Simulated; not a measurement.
# Mn2Sb2F4Br2, HSE06: a self-consistent calculation at fixed positions

Program: an electronic-structure code (development build), plane waves with its own PAW datasets. The cell is a known structure type with other elements put in, at an estimated volume. It was generated, and needn't be a real material.

## Input

Lengths are in Å, energies in eV and positions fractional. Keys for the starting density, mixing and convergence are left out.

```yaml
crystal:
  lattice:
    - [0.0, 3.639418, 0.0]
    - [5.986625, -1.819709, 0.0]
    - [0.158093, 0.0, -9.057237]
  atoms:
    - { symbol: Mn, position: [0.0, 0.0, 0.5] }
    - { symbol: Sb, position: [0.291, 0.582, 0.8094] }
    - { symbol: Sb, position: [0.709, 0.418, 0.1906] }
    - { symbol: F, position: [0.924, 0.848, 0.757] }
    - { symbol: F, position: [0.076, 0.152, 0.243] }
    - { symbol: Br, position: [0.366, 0.732, 0.4299] }
    - { symbol: Br, position: [0.634, 0.268, 0.5701] }
    - { symbol: F, position: [0.36, 0.72, 0.04884] }
    - { symbol: F, position: [0.64, 0.28, 0.95116] }
    - { symbol: Mn, position: [0.0, 0.0, 0.0] }
kpoints:
  mp_grid: { grid: [4, 2, 1], shift: [0, 0, 0] }
magnetization:
  spin_polarized: false
scf:
  occupations: { method: fermi_dirac, width: 0.0767 }
hamiltonian:
  pseudopotentials: { kind: paw }
  xc: hse06
basis:
  ecutwfc: 420
```

## Result

The hybrid ran on the mesh above. Its free energy and density were then corrected to a 5×3×2 mesh, by adding the change that a PBE run showed between the two meshes.

- Free energy: -29566.6210 eV per cell, -2956.6621 eV per atom (its zero depends on the PAW datasets)
- Valence electrons: 102
- k-points at the start of the run: 6
- Spin: not polarised

Electrons near each atom are the smooth valence density's integral over a sphere (radii in Å: Mn 1.40, Sb 1.40, F 0.96, Br 1.40). The spheres may overlap, only waves up to 11 Å⁻¹ are summed, and the values aren't ionic charges.

| Atom | Electrons |
|---|---|
| Mn 1 | 14.17 |
| Sb 2 | 12.59 |
| Sb 3 | 12.59 |
| F 4 | 6.68 |
| F 5 | 6.68 |
| Br 6 | 6.13 |
| Br 7 | 6.13 |
| F 8 | 6.66 |
| F 9 | 6.66 |
| Mn 10 | 13.77 |

Long-wave Fourier components of the smooth valence density, as its integral over the cell times exp(-iG·r), in electrons:

| h k l | d, Å | Re | Im |
|---|---|---|---|
| 0 0 1 | 9.057 | 12.1 | 0.00 |
| 0 1 0 | 5.986 | 8.83 | 0.00 |
| 0 1 1 | 5.034 | -21.6 | 0.00 |
| 0 1 -1 | 4.954 | 4.64 | 0.00 |
| 0 0 2 | 4.529 | 12.2 | 0.00 |
| 0 1 2 | 3.642 | 19.9 | 0.00 |
| 0 1 -2 | 3.582 | 32.8 | 0.00 |
| 1 0 0 | 3.482 | 15.7 | 0.00 |
| 1 -1 0 | 3.482 | 15.7 | 0.00 |
| 1 0 1 | 3.256 | 2.49 | 0.00 |
| 1 -1 -1 | 3.256 | 2.47 | 0.00 |
| 1 0 -1 | 3.245 | -10.7 | 0.00 |
| 1 -1 1 | 3.245 | -10.7 | 0.00 |
| 0 0 3 | 3.019 | -12.2 | 0.00 |

This state isn't known to be the ground state.
